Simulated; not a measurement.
# TiKNa2O2, HSE06: a self-consistent calculation at fixed positions

Program: an electronic-structure code (development build), plane waves with its own PAW datasets. The cell is a known structure type with other elements put in, at an estimated volume. It was generated, and needn't be a real material.

## Input

Lengths are in Å, energies in eV and positions fractional. Keys for the starting density, mixing and convergence are left out.

```yaml
crystal:
  lattice:
    - [0.0, 4.350753, 0.0]
    - [4.350753, 0.0, 0.0]
    - [2.175377, 2.175377, -5.475393]
  atoms:
    - { symbol: Ti, position: [0.0, 0.0, 0.0], spin: 1.0 }
    - { symbol: K, position: [0.581, 0.581, 0.838], spin: 0.0 }
    - { symbol: Na, position: [0.266, 0.766, 0.468], spin: 0.0 }
    - { symbol: Na, position: [0.766, 0.266, 0.468], spin: 0.0 }
    - { symbol: O, position: [0.833, 0.833, 0.334], spin: 0.0 }
    - { symbol: O, position: [0.159, 0.159, 0.682], spin: 0.0 }
kpoints:
  mp_grid: { grid: [5, 5, 4], shift: [0, 0, 0] }
magnetization:
  spin_polarized: true
scf:
  occupations: { method: fermi_dirac, width: 0.0501 }
hamiltonian:
  pseudopotentials: { kind: paw }
  xc: hse06
basis:
  ecutwfc: 420
```

## Result

- Free energy: -8147.3736 eV per cell, -1357.8956 eV per atom (its zero depends on the PAW datasets)
- Energy extrapolated to zero smearing: -8147.3710 eV per cell
- Valence electrons: 51
- k-points at the start of the run: 33
- Spin: collinear
- Total spin moment of the cell: about 1.3 μB

Electrons near each atom are the smooth valence density's integral over a sphere (radii in Å: Ti 1.40, K 1.40, Na 1.40, O 0.95). The spheres may overlap, only waves up to 11 Å⁻¹ are summed, and the values aren't ionic charges. The spin moments are the program's own, from other spheres that don't overlap.

| Atom | Electrons | Spin moment, μB |
|---|---|---|
| Ti 1 | 11.84 | 0.61 |
| K 2 | 7.94 | 0.04 |
| Na 3 | 8.43 | 0.00 |
| Na 4 | 8.43 | 0.00 |
| O 5 | 5.75 | -0.03 |
| O 6 | 5.76 | -0.04 |

Long-wave Fourier components of the smooth valence density, as its integral over the cell times exp(-iG·r), in electrons:

| h k l | d, Å | Re | Im |
|---|---|---|---|
| 0 0 1 | 5.475 | -6.94 | 3.17 |
| 0 1 1 | 4.043 | 8.87 | -3.22 |
| 1 0 1 | 4.043 | 8.87 | -3.22 |
| 0 1 0 | 4.043 | 8.87 | 3.22 |
| 1 0 0 | 4.043 | 8.87 | 3.22 |
| 1 1 1 | 3.076 | 8.36 | 0.00 |
| 1 -1 0 | 3.076 | 8.36 | 0.00 |
| 0 1 2 | 2.796 | -2.05 | -4.04 |
| 0 1 -1 | 2.796 | -2.05 | 4.04 |
| 1 0 2 | 2.796 | -2.05 | -4.04 |
| 1 0 -1 | 2.796 | -2.05 | 4.04 |
| 0 0 2 | 2.738 | 11.7 | 9.70 |
| 1 1 2 | 2.682 | 17.5 | 6.61 |
| 1 1 0 | 2.682 | 17.5 | -6.61 |

This state isn't known to be the ground state. A hybrid can settle in a wrong state on a partly filled d or f shell, so these values are doubtful.
